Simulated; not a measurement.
# Li2K2Se2, PBE: a self-consistent calculation at fixed positions

Program: an electronic-structure code (development build), plane waves with its own PAW datasets. The cell is strained, with displaced atoms. It was generated, and needn't be a real material.

## Input

Lengths are in Å, energies in eV and positions fractional. Keys for the starting density, mixing and convergence are left out.

```yaml
crystal:
  lattice:
    - [4.549909, 0.02287, -0.029492]
    - [0.02287, 4.544213, 0.005377]
    - [-0.047277, 0.00862, 7.326927]
  atoms:
    - { symbol: Li, position: [0.744084, 0.253684, 0.987448] }
    - { symbol: Li, position: [0.260765, 0.74694, 0.007911] }
    - { symbol: K, position: [0.23792, 0.23185, 0.647373] }
    - { symbol: K, position: [0.737222, 0.742988, 0.349227] }
    - { symbol: Se, position: [0.270619, 0.233228, 0.191687] }
    - { symbol: Se, position: [0.741431, 0.745939, 0.800394] }
kpoints:
  mp_grid: { grid: [4, 4, 3], shift: [0.0, 0.5, 0.5] }
magnetization:
  spin_polarized: false
scf:
  occupations: { method: fermi_dirac }
  lower_state_search: "off"
hamiltonian:
  pseudopotentials: { kind: paw }
  xc: pbe
basis:
  ecutwfc: 420
```

## Result

- Free energy: -14430.3802 eV per cell, -2405.0634 eV per atom (its zero depends on the PAW datasets)
- Energy extrapolated to zero smearing: -14430.3802 eV per cell
- Valence electrons: 56
- k-points at the start of the run: 24
- Spin: not polarised

Electrons near each atom are the smooth valence density's integral over a sphere (radii in Å: Li 1.40, K 1.40, Se 1.40). The spheres may overlap, only waves up to 11 Å⁻¹ are summed, and the values aren't ionic charges.

| Atom | Electrons |
|---|---|
| Li 1 | 2.67 |
| Li 2 | 2.67 |
| K 3 | 7.83 |
| K 4 | 7.84 |
| Se 5 | 15.04 |
| Se 6 | 15.04 |

Long-wave Fourier components of the smooth valence density, as the integral over the cell of the density times exp(-iG·r), in electrons:

| h k l | d, Å | Re | Im |
|---|---|---|---|
| 0 0 1 | 7.327 | 6.05 | 0.23 |
| 1 0 0 | 4.550 | -2.76 | 0.10 |
| 0 1 0 | 4.544 | 1.45 | 0.11 |
| 1 0 -1 | 3.888 | 13.3 | -2.12 |
| 0 1 1 | 3.866 | -13.7 | -1.27 |
| 0 1 -1 | 3.857 | 13.8 | 0.30 |
| 1 0 1 | 3.843 | -15.2 | 1.19 |
| 0 0 2 | 3.663 | -18.7 | -0.92 |
| 1 1 0 | 3.231 | -29.8 | -2.38 |
| 1 -1 0 | 3.199 | 29.4 | -2.30 |
| 1 1 -1 | 2.965 | 1.00 | 0.69 |
| 1 1 1 | 2.949 | 3.61 | 0.70 |
| 1 -1 -1 | 2.943 | -0.13 | -1.08 |
| 1 -1 1 | 2.920 | -4.76 | -0.41 |

This state isn't known to be the ground state.
